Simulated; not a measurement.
# Mn2O2, r2SCAN: a self-consistent calculation at fixed positions

Program: an electronic-structure code (development build), plane waves with its own PAW datasets. The cell is a known structure type with other elements put in, at an estimated volume. It was generated, and needn't be a real material.

## Input

Lengths are in Å, energies in eV and positions fractional. Keys for the starting density, mixing and convergence are left out.

```yaml
crystal:
  lattice:
    - [4.3946303, 2.19731515, 2.19731515]
    - [2.19731515, 4.3946303, 2.19731515]
    - [2.19731515, 2.19731515, 4.3946303]
  atoms:
    - { symbol: Mn, position: [0.0, 0.0, 0.0], spin: 5.0 }
    - { symbol: Mn, position: [0.5, 0.5, 0.5], spin: -5.0 }
    - { symbol: O, position: [0.25, 0.25, 0.25] }
    - { symbol: O, position: [0.75, 0.75, 0.75] }
kpoints:
  mp_grid: { grid: [7, 7, 7], shift: [0.5, 0.5, 0.5] }
magnetization:
  spin_polarized: true
scf:
  occupations: { method: fermi_dirac, width: 0.0172 }
hamiltonian:
  pseudopotentials: { kind: paw }
  xc: r2scan
basis:
  ecutwfc: 500
```

## Result

- Free energy: -8947.4453 eV per cell, -2236.8613 eV per atom (its zero depends on the PAW datasets)
- Energy extrapolated to zero smearing: -8947.4453 eV per cell
- Valence electrons: 42
- k-points at the start of the run: 44
- Spin: collinear
- Total spin moment of the cell: about 0.0 μB

Electrons near each atom are the smooth valence density's integral over a sphere (radii in Å: Mn 1.40, O 0.95). The spheres may overlap, only waves up to 11 Å⁻¹ are summed, and the values aren't ionic charges. The spin moments are the program's own, from other spheres that don't overlap.

| Atom | Electrons | Spin moment, μB |
|---|---|---|
| Mn 1 | 14.27 | 4.16 |
| Mn 2 | 14.27 | -4.16 |
| O 3 | 5.74 | 0.00 |
| O 4 | 5.74 | 0.00 |

Long-wave Fourier components of the smooth valence density, as its integral over the cell times exp(-iG·r), in electrons:

| h k l | d, Å | Re | Im |
|---|---|---|---|
| 0 1 1 | 2.537 | 10.6 | 0.00 |
| 1 0 1 | 2.537 | 10.6 | 0.00 |
| 1 1 0 | 2.537 | 10.6 | 0.00 |
| 2 2 2 | 2.537 | 10.7 | 0.00 |
| 1 1 2 | 2.197 | 23.5 | 0.00 |
| 1 2 1 | 2.197 | 23.5 | 0.00 |
| 2 1 1 | 2.197 | 23.5 | 0.00 |
| 0 1 -1 | 1.554 | 15.1 | 0.00 |
| 2 3 3 | 1.554 | 15.1 | 0.00 |
| 3 2 3 | 1.554 | 15.1 | 0.00 |
| 1 0 -1 | 1.554 | 15.1 | 0.00 |
| 1 -1 0 | 1.554 | 15.1 | 0.00 |
| 3 3 2 | 1.554 | 15.1 | 0.00 |
| 0 0 2 | 1.325 | 6.02 | 0.00 |

This state isn't known to be the ground state.
